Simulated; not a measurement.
# Ca3P2F8, PBE: a self-consistent calculation at fixed positions

Program: an electronic-structure code (development build), plane waves with its own PAW datasets. The cell is a known structure type with other elements put in, then strained and with its atoms displaced. It was generated, and needn't be a real material.

## Input

Lengths are in Å, energies in eV and positions fractional. Keys for the starting density, mixing and convergence are left out.

```yaml
crystal:
  lattice:
    - [5.554816, 0.131547, -0.016189]
    - [-2.663485, 4.407519, -0.087447]
    - [-2.758637, 1.294464, 6.495471]
  atoms:
    - { symbol: Ca, position: [0.002802, 0.98079, 0.010088] }
    - { symbol: Ca, position: [0.210634, 0.787587, 0.612433] }
    - { symbol: Ca, position: [0.796025, 0.211049, 0.397794] }
    - { symbol: P, position: [0.432597, 0.586242, 0.217403] }
    - { symbol: P, position: [0.603776, 0.443168, 0.773683] }
    - { symbol: F, position: [0.33201, 0.677668, 0.968576] }
    - { symbol: F, position: [0.696633, 0.330092, 0.021813] }
    - { symbol: F, position: [0.299024, 0.267378, 0.305899] }
    - { symbol: F, position: [0.801548, 0.717255, 0.323488] }
    - { symbol: F, position: [0.268439, 0.724131, 0.308857] }
    - { symbol: F, position: [0.223488, 0.270982, 0.694732] }
    - { symbol: F, position: [0.726183, 0.75174, 0.689458] }
    - { symbol: F, position: [0.743833, 0.25353, 0.725438] }
kpoints:
  mp_grid: { grid: [4, 4, 3], shift: [0.5, 0.5, 0.5] }
magnetization:
  spin_polarized: false
scf:
  occupations: { method: fermi_dirac }
  lower_state_search: "off"
hamiltonian:
  pseudopotentials: { kind: paw }
  xc: pbe
basis:
  ecutwfc: 420
```

## Result

- Free energy: -13419.2998 eV per cell, -1032.2538 eV per atom (its zero depends on the PAW datasets)
- Energy extrapolated to zero smearing: -13419.1911 eV per cell
- Valence electrons: 96
- k-points at the start of the run: 24
- Spin: not polarised

Electrons near each atom are the smooth valence density's integral over a sphere (radii in Å: Ca 1.40, P 1.39, F 0.96). The spheres may overlap, only waves up to 11 Å⁻¹ are summed, and the values aren't ionic charges.

| Atom | Electrons |
|---|---|
| Ca 1 | 8.51 |
| Ca 2 | 8.64 |
| Ca 3 | 8.60 |
| P 4 | 8.68 |
| P 5 | 9.27 |
| F 6 | 6.83 |
| F 7 | 6.82 |
| F 8 | 6.97 |
| F 9 | 6.82 |
| F 10 | 6.79 |
| F 11 | 6.79 |
| F 12 | 7.03 |
| F 13 | 6.82 |

Long-wave Fourier components of the smooth valence density, as its integral over the cell times exp(-iG·r), in electrons:

| h k l | d, Å | Re | Im |
|---|---|---|---|
| 0 0 1 | 6.515 | -3.67 | 0.87 |
| 1 0 0 | 4.653 | 0.00 | 0.86 |
| 1 -1 -1 | 4.473 | 1.66 | 0.29 |
| 0 1 0 | 4.394 | -4.21 | 1.43 |
| 1 0 -1 | 4.369 | 2.42 | 0.69 |
| 1 -1 0 | 4.201 | 1.30 | -0.43 |
| 0 1 1 | 4.000 | 2.83 | 0.35 |
| 1 0 1 | 3.388 | -5.43 | 0.72 |
| 0 1 -1 | 3.366 | -4.22 | -1.63 |
| 1 -1 -2 | 3.325 | -6.66 | 2.35 |
| 0 0 2 | 3.257 | -9.94 | 2.13 |
| 1 0 -2 | 3.076 | 9.27 | 1.48 |
| 1 -1 1 | 3.009 | 2.90 | -0.91 |
| 0 1 2 | 2.883 | 8.02 | -0.22 |

This state isn't known to be the ground state.
